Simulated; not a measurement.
# O8Lu2V2, r2SCAN with spin-orbit coupling: a self-consistent calculation at fixed positions

Program: an electronic-structure code (development build), plane waves with its own PAW datasets. The cell is strained, with displaced atoms. It was generated, and needn't be a real material.

## Input

Lengths are in Å, energies in eV and positions fractional. Keys for the starting density, mixing and convergence are left out.

```yaml
crystal:
  lattice:
    - [-3.54324869, 3.54918155, 3.14180527]
    - [3.54950459, -3.54261666, 3.14145536]
    - [3.55828305, 3.55765102, -3.13437072]
  atoms:
    - { symbol: O, position: [0.54484159, 0.3500503, 0.1899372] }
    - { symbol: O, position: [0.10022171, 0.41461002, 0.31152468] }
    - { symbol: O, position: [0.16124805, 0.34737789, 0.8101286] }
    - { symbol: O, position: [0.09600477, 0.78694085, 0.69150154] }
    - { symbol: O, position: [0.21260689, 0.90278219, 0.3132161] }
    - { symbol: O, position: [0.64536233, 0.45982397, 0.80883117] }
    - { symbol: O, position: [0.59268224, 0.89983676, 0.69111289] }
    - { symbol: O, position: [0.64957618, 0.83706294, 0.18986415] }
    - { symbol: Lu, position: [4.344e-05, 0.00045226, 0.99878192] }
    - { symbol: Lu, position: [0.75324552, 0.25240649, 0.50048129] }
    - { symbol: V, position: [0.49623612, 0.49760381, 0.99621228] }
    - { symbol: V, position: [0.25201322, 0.75105664, 0.50105692] }
kpoints:
  mp_grid: { grid: [4, 4, 4], shift: [0.0, 0.0, 0.5] }
magnetization:
  noncollinear: true
  spin_orbit: true
scf:
  occupations: { method: gaussian, width: 0.1817 }
hamiltonian:
  pseudopotentials: { kind: paw_fr }
  xc: r2scan
basis:
  ecutwfc: 500
```

## Result

- Free energy: -39835.0338 eV per cell, -3319.5862 eV per atom (its zero depends on the PAW datasets)
- Energy extrapolated to zero smearing: -39835.0338 eV per cell
- Valence electrons: 124
- k-points at the start of the run: 32
- Spin: spinor wavefunctions, with every site's spin moment under 0.01 μB

Electrons near each atom are the smooth valence density's integral over a sphere (radii in Å: O 0.95, Lu 1.40, V 1.40). The spheres may overlap, only waves up to 11 Å⁻¹ are summed, and the values aren't ionic charges.

| Atom | Electrons |
|---|---|
| O 1 | 5.81 |
| O 2 | 5.84 |
| O 3 | 5.85 |
| O 4 | 5.81 |
| O 5 | 5.82 |
| O 6 | 5.84 |
| O 7 | 5.82 |
| O 8 | 5.82 |
| Lu 9 | 22.74 |
| Lu 10 | 22.73 |
| V 11 | 15.98 |
| V 12 | 15.80 |

Long-wave Fourier components of the smooth valence density, as its integral over the cell times exp(-iG·r), in electrons:

| h k l | d, Å | Re | Im |
|---|---|---|---|
| 0 0 1 | 5.036 | -0.09 | 0.65 |
| 1 -1 0 | 5.015 | 0.19 | 0.18 |
| 0 1 0 | 4.712 | 6.81 | -7.31 |
| 1 0 0 | 4.712 | 7.38 | 7.16 |
| 1 0 -1 | 4.703 | 6.69 | -7.37 |
| 0 1 -1 | 4.702 | 7.44 | 6.96 |
| 1 -1 -1 | 3.554 | 60.8 | -0.68 |
| 1 -1 1 | 3.553 | 60.6 | 0.74 |
| 1 1 -1 | 3.142 | 0.55 | 0.60 |
| 0 1 1 | 2.843 | 3.24 | 2.75 |
| 1 0 1 | 2.843 | 2.65 | -3.06 |
| 1 0 -2 | 2.837 | 2.79 | 2.62 |
| 0 1 -2 | 2.837 | 2.90 | -3.29 |
| 1 -2 0 | 2.833 | 3.40 | -2.87 |

This state isn't known to be the ground state.
